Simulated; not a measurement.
# Y, HSE06: a self-consistent calculation at fixed positions

Program: an electronic-structure code (development build), plane waves with its own PAW datasets. The cell is a known structure type with other elements put in, at an estimated volume. It was generated, and needn't be a real material.

## Input

Lengths are in Å, energies in eV and positions fractional. Keys for the starting density, mixing and convergence are left out.

```yaml
crystal:
  lattice:
    - [-2.314313, 2.314313, 2.314313]
    - [2.314313, -2.314313, 2.314313]
    - [2.314313, 2.314313, -2.314313]
  atoms:
    - { symbol: "Y", position: [0.0, 0.0, 0.0] }
kpoints:
  mp_grid: { grid: [3, 3, 3], shift: [0, 0, 0] }
magnetization:
  spin_polarized: false
scf:
  occupations: { method: fermi_dirac }
hamiltonian:
  pseudopotentials: { kind: paw }
  xc: hse06
basis:
  ecutwfc: 420
```

## Result

The hybrid ran on the mesh above. Its free energy and density were then corrected to a 6×6×6 mesh, by adding the change that a PBE run showed between the two meshes.

- Free energy: -3850.4212 eV per cell, -3850.4212 eV per atom (its zero depends on the PAW datasets)
- Valence electrons: 11
- k-points at the start of the run: 4
- Spin: not polarised

Electrons near each atom are the smooth valence density's integral over a sphere (radii in Å: Y 1.40). The spheres may overlap, only waves up to 11 Å⁻¹ are summed, and the values aren't ionic charges.

| Atom | Electrons |
|---|---|
| Y 1 | 8.53 |

Long-wave Fourier components of the smooth valence density, as its integral over the cell times exp(-iG·r), in electrons:

| h k l | d, Å | Re | Im |
|---|---|---|---|
| 0 1 -1 | 3.273 | 5.54 | 0.00 |
| 1 0 0 | 3.273 | 5.54 | 0.00 |
| 0 0 1 | 3.273 | 5.54 | 0.00 |
| 0 1 0 | 3.273 | 5.54 | 0.00 |
| 1 0 -1 | 3.273 | 5.54 | 0.00 |
| 1 -1 0 | 3.273 | 5.54 | 0.00 |
| 1 1 -1 | 2.314 | 3.79 | 0.00 |
| 1 -1 1 | 2.314 | 3.79 | 0.00 |
| 1 -1 -1 | 2.314 | 3.79 | 0.00 |
| 1 0 1 | 1.890 | 2.59 | 0.00 |
| 1 1 0 | 1.890 | 2.59 | 0.00 |
| 1 1 -2 | 1.890 | 2.59 | 0.00 |
| 1 -2 1 | 1.890 | 2.59 | 0.00 |
| 0 1 1 | 1.890 | 2.59 | 0.00 |

This state isn't known to be the ground state.
